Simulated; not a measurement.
# MoBa7O8, PBE +U: a self-consistent calculation at fixed positions

Program: an electronic-structure code (development build), plane waves with its own PAW datasets. The cell is a crystal's, with a point defect. It was generated, and needn't be a real material.

## Input

Lengths are in Å, energies in eV and positions fractional. Keys for the starting density, mixing and convergence are left out.

```yaml
crystal:
  lattice:
    - [0.0, 5.58914213, 5.58914213]
    - [5.58914213, 0.0, 5.58914213]
    - [5.58914213, 5.58914213, 0.0]
  atoms:
    - { symbol: Mo, position: [0.0, 0.0, 0.0], spin: 2.0 }
    - { symbol: Ba, position: [0.0, 0.0, 0.5] }
    - { symbol: Ba, position: [0.0, 0.5, 0.0] }
    - { symbol: Ba, position: [0.0, 0.5, 0.5] }
    - { symbol: Ba, position: [0.5, 0.0, 0.0] }
    - { symbol: Ba, position: [0.5, 0.0, 0.5] }
    - { symbol: Ba, position: [0.5, 0.5, 0.0] }
    - { symbol: Ba, position: [0.5, 0.5, 0.5] }
    - { symbol: O, position: [0.25, 0.25, 0.25] }
    - { symbol: O, position: [0.248864666, 0.248864666, 0.751135334] }
    - { symbol: O, position: [0.248864666, 0.751135334, 0.248864666] }
    - { symbol: O, position: [0.248864666, 0.751135334, 0.751135334] }
    - { symbol: O, position: [0.751135334, 0.248864666, 0.248864666] }
    - { symbol: O, position: [0.751135334, 0.248864666, 0.751135334] }
    - { symbol: O, position: [0.751135334, 0.751135334, 0.248864666] }
    - { symbol: O, position: [0.75, 0.75, 0.75] }
kpoints:
  mp_grid: { grid: [3, 3, 3], shift: [0.0, 0.0, 0.0] }
magnetization:
  spin_polarized: true
scf:
  occupations: { method: fermi_dirac }
hamiltonian:
  pseudopotentials: { kind: paw }
  xc: pbe
  hubbard:
    projectors: all-electron-ortho-atomic
    sites: [{ species: Mo, l: d, u_eff: 5.88 }]
basis:
  ecutwfc: 420
total_charge: 2
```

## Result

- Free energy: -51170.1997 eV per cell, -3198.1375 eV per atom (its zero depends on the PAW datasets)
- Energy extrapolated to zero smearing: -51170.0751 eV per cell
- Valence electrons: 130
- k-points at the start of the run: 4
- Spin: collinear
- Total spin moment of the cell: about 2.2 μB

Electrons near each atom are the smooth valence density's integral over a sphere (radii in Å: Mo 1.40, Ba 1.40, O 0.95). The spheres may overlap, only waves up to 11 Å⁻¹ are summed, and the values aren't ionic charges. The spin moments are the program's own, from other spheres that don't overlap.

| Atom | Electrons | Spin moment, μB |
|---|---|---|
| Mo 1 | 11.78 | 3.16 |
| Ba 2 | 7.36 | 0.00 |
| Ba 3 | 7.36 | 0.00 |
| Ba 4 | 7.36 | 0.00 |
| Ba 5 | 7.36 | 0.00 |
| Ba 6 | 7.36 | 0.00 |
| Ba 7 | 7.36 | 0.00 |
| Ba 8 | 7.34 | -0.02 |
| O 9 | 5.51 | -0.17 |
| O 10 | 5.48 | -0.26 |
| O 11 | 5.48 | -0.26 |
| O 12 | 5.48 | -0.26 |
| O 13 | 5.48 | -0.26 |
| O 14 | 5.48 | -0.26 |
| O 15 | 5.48 | -0.26 |
| O 16 | 5.51 | -0.17 |

Eigenvalues of the Hubbard occupation matrices (spin up; spin down):

- Mo 1 4d: 0.61 0.61 0.99 0.99 0.99; 0.02 0.02 0.02 0.08 0.08

Long-wave Fourier components of the smooth valence density, as its integral over the cell times exp(-iG·r), in electrons:

| h k l | d, Å | Re | Im |
|---|---|---|---|
| 0 0 1 | 6.454 | 4.60 | 0.00 |
| 0 1 0 | 6.454 | 4.60 | 0.00 |
| 1 0 0 | 6.454 | 4.60 | 0.00 |
| 1 1 1 | 6.454 | 4.60 | 0.00 |
| 0 1 1 | 5.589 | 4.18 | 0.00 |
| 1 0 1 | 5.589 | 4.18 | 0.00 |
| 1 1 0 | 5.589 | 4.18 | 0.00 |
| 0 1 -1 | 3.952 | 4.28 | 0.00 |
| 1 0 -1 | 3.952 | 4.28 | 0.00 |
| 1 1 2 | 3.952 | 4.28 | 0.00 |
| 1 2 1 | 3.952 | 4.28 | 0.00 |
| 1 -1 0 | 3.952 | 4.28 | 0.00 |
| 2 1 1 | 3.952 | 4.28 | 0.00 |
| 0 2 1 | 3.370 | 4.17 | 0.00 |

This state isn't known to be the ground state.
